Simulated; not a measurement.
# Ho2Cs2Se6In2, PBE: a self-consistent calculation at fixed positions

Program: an electronic-structure code (development build), plane waves with its own PAW datasets. The cell is a known structure type with other elements put in, then strained and with its atoms displaced. It was generated, and needn't be a real material.

## Input

Lengths are in Å, energies in eV and positions fractional. Keys for the starting density, mixing and convergence are left out.

```yaml
crystal:
  lattice:
    - [4.253053, -0.027955, 0.025751]
    - [2.18008, -7.975732, -0.04147]
    - [-0.067988, -0.074899, -11.374235]
  atoms:
    - { symbol: Ho, position: [0.97383, 0.991292, 0.000753] }
    - { symbol: Ho, position: [0.985913, 0.004969, 0.491612] }
    - { symbol: Cs, position: [0.747415, 0.513266, 0.731861] }
    - { symbol: Cs, position: [0.264949, 0.471699, 0.241947] }
    - { symbol: Se, position: [0.32665, 0.259385, 0.934325] }
    - { symbol: Se, position: [0.624029, 0.757578, 0.438278] }
    - { symbol: Se, position: [0.645996, 0.760219, 0.069062] }
    - { symbol: Se, position: [0.365139, 0.256629, 0.561855] }
    - { symbol: Se, position: [0.067506, 0.894568, 0.74381] }
    - { symbol: Se, position: [0.932476, 0.1089, 0.239371] }
    - { symbol: In, position: [0.479008, 0.062636, 0.761062] }
    - { symbol: In, position: [0.581259, 0.930323, 0.245341] }
kpoints:
  mp_grid: { grid: [5, 3, 2], shift: [0.5, 0.0, 0.5] }
magnetization:
  spin_polarized: false
scf:
  occupations: { method: fermi_dirac }
  lower_state_search: "off"
hamiltonian:
  pseudopotentials: { kind: paw }
  xc: pbe
basis:
  ecutwfc: 420
```

## Result

- Free energy: -77999.6817 eV per cell, -6499.9735 eV per atom (its zero depends on the PAW datasets)
- Energy extrapolated to zero smearing: -77998.9380 eV per cell
- Valence electrons: 182
- k-points at the start of the run: 15
- Spin: not polarised

Electrons near each atom are the smooth valence density's integral over a sphere (radii in Å: Ho 1.40, Cs 1.40, Se 1.40, In 1.40). The spheres may overlap, only waves up to 11 Å⁻¹ are summed, and the values aren't ionic charges.

| Atom | Electrons |
|---|---|
| Ho 1 | 18.96 |
| Ho 2 | 18.90 |
| Cs 3 | 6.70 |
| Cs 4 | 6.69 |
| Se 5 | 15.04 |
| Se 6 | 15.06 |
| Se 7 | 15.16 |
| Se 8 | 15.02 |
| Se 9 | 15.19 |
| Se 10 | 15.24 |
| In 11 | 11.61 |
| In 12 | 11.72 |

Long-wave Fourier components of the smooth valence density, as its integral over the cell times exp(-iG·r), in electrons:

| h k l | d, Å | Re | Im |
|---|---|---|---|
| 0 0 1 | 11.373 | 0.70 | -1.46 |
| 0 1 0 | 7.961 | 69.1 | -0.10 |
| 0 1 1 | 6.564 | 14.1 | -1.78 |
| 0 1 -1 | 6.481 | -10.5 | 2.20 |
| 0 0 2 | 5.686 | 13.3 | -2.90 |
| 0 1 2 | 4.657 | 7.09 | 1.71 |
| 0 1 -2 | 4.598 | 3.80 | -1.30 |
| 1 1 0 | 4.122 | -2.90 | 6.99 |
| 1 0 0 | 4.095 | 5.91 | 5.66 |
| 0 2 0 | 3.980 | 7.92 | 7.42 |
| 1 1 -1 | 3.886 | 7.72 | 2.84 |
| 1 0 -1 | 3.872 | -19.7 | 0.93 |
| 1 1 1 | 3.865 | -14.2 | 2.18 |
| 1 0 1 | 3.834 | 25.7 | 0.00 |

This state isn't known to be the ground state.
